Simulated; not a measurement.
# V, a composed functional: a self-consistent calculation at fixed positions

Program: an electronic-structure code (development build), plane waves with its own PAW datasets. The system is an isolated atom, molecule or cluster in a periodic box.

## Input

Lengths are in Å, energies in eV and positions fractional. Keys for the starting density, mixing and convergence are left out.

```yaml
crystal:
  lattice:
    - [7.796493, 0.0, 0.0]
    - [0.0, 7.796493, 0.0]
    - [0.0, 0.0, 7.796493]
  atoms:
    - { symbol: V, position: [0.5, 0.5, 0.5], spin: 3.0 }
kpoints:
  mp_grid: { grid: [1, 1, 1], shift: [0.0, 0.0, 0.0] }
magnetization:
  spin_polarized: true
scf:
  occupations: { method: methfessel_paxton, width: 0.1391 }
hamiltonian:
  pseudopotentials: { kind: paw }
  xc:
    exchange: { pbe: { weight: 1.0, kappa: 1.03, mu: 0.1965 } }
    correlation: lda
basis:
  ecutwfc: 420
```

## Result

- Free energy: -2926.7571 eV per cell, -2926.7571 eV per atom (its zero depends on the PAW datasets)
- Energy extrapolated to zero smearing: -2926.7442 eV per cell
- Valence electrons: 13
- k-points at the start of the run: 1 (the crystal's symmetry wasn't imposed)
- Spin: collinear
- Total spin moment of the cell: about 4.4 μB

Electrons near each atom are the smooth valence density's integral over a sphere (radii in Å: V 1.40). The spheres may overlap, only waves up to 11 Å⁻¹ are summed, and the values aren't ionic charges. The spin moments are the program's own, from other spheres that don't overlap.

| Atom | Electrons | Spin moment, μB |
|---|---|---|
| V 1 | 11.59 | 4.37 |

Long-wave Fourier components of the smooth valence density, as its integral over the cell times exp(-iG·r), in electrons:

| h k l | d, Å | Re | Im |
|---|---|---|---|
| 0 0 1 | 7.796 | -11.9 | 0.00 |
| 0 1 0 | 7.796 | -11.9 | 0.00 |
| 1 0 0 | 7.796 | -11.9 | 0.00 |
| 0 1 1 | 5.513 | 11.0 | 0.00 |
| 0 1 -1 | 5.513 | 11.0 | 0.00 |
| 1 0 1 | 5.513 | 11.0 | 0.00 |
| 1 0 -1 | 5.513 | 11.0 | 0.00 |
| 1 1 0 | 5.513 | 11.0 | 0.00 |
| 1 -1 0 | 5.513 | 11.0 | 0.00 |
| 1 1 1 | 4.501 | -10.3 | 0.00 |
| 1 1 -1 | 4.501 | -10.3 | 0.00 |
| 1 -1 1 | 4.501 | -10.3 | 0.00 |
| 1 -1 -1 | 4.501 | -10.3 | 0.00 |
| 0 0 2 | 3.898 | 9.76 | 0.00 |

This state isn't known to be the ground state.
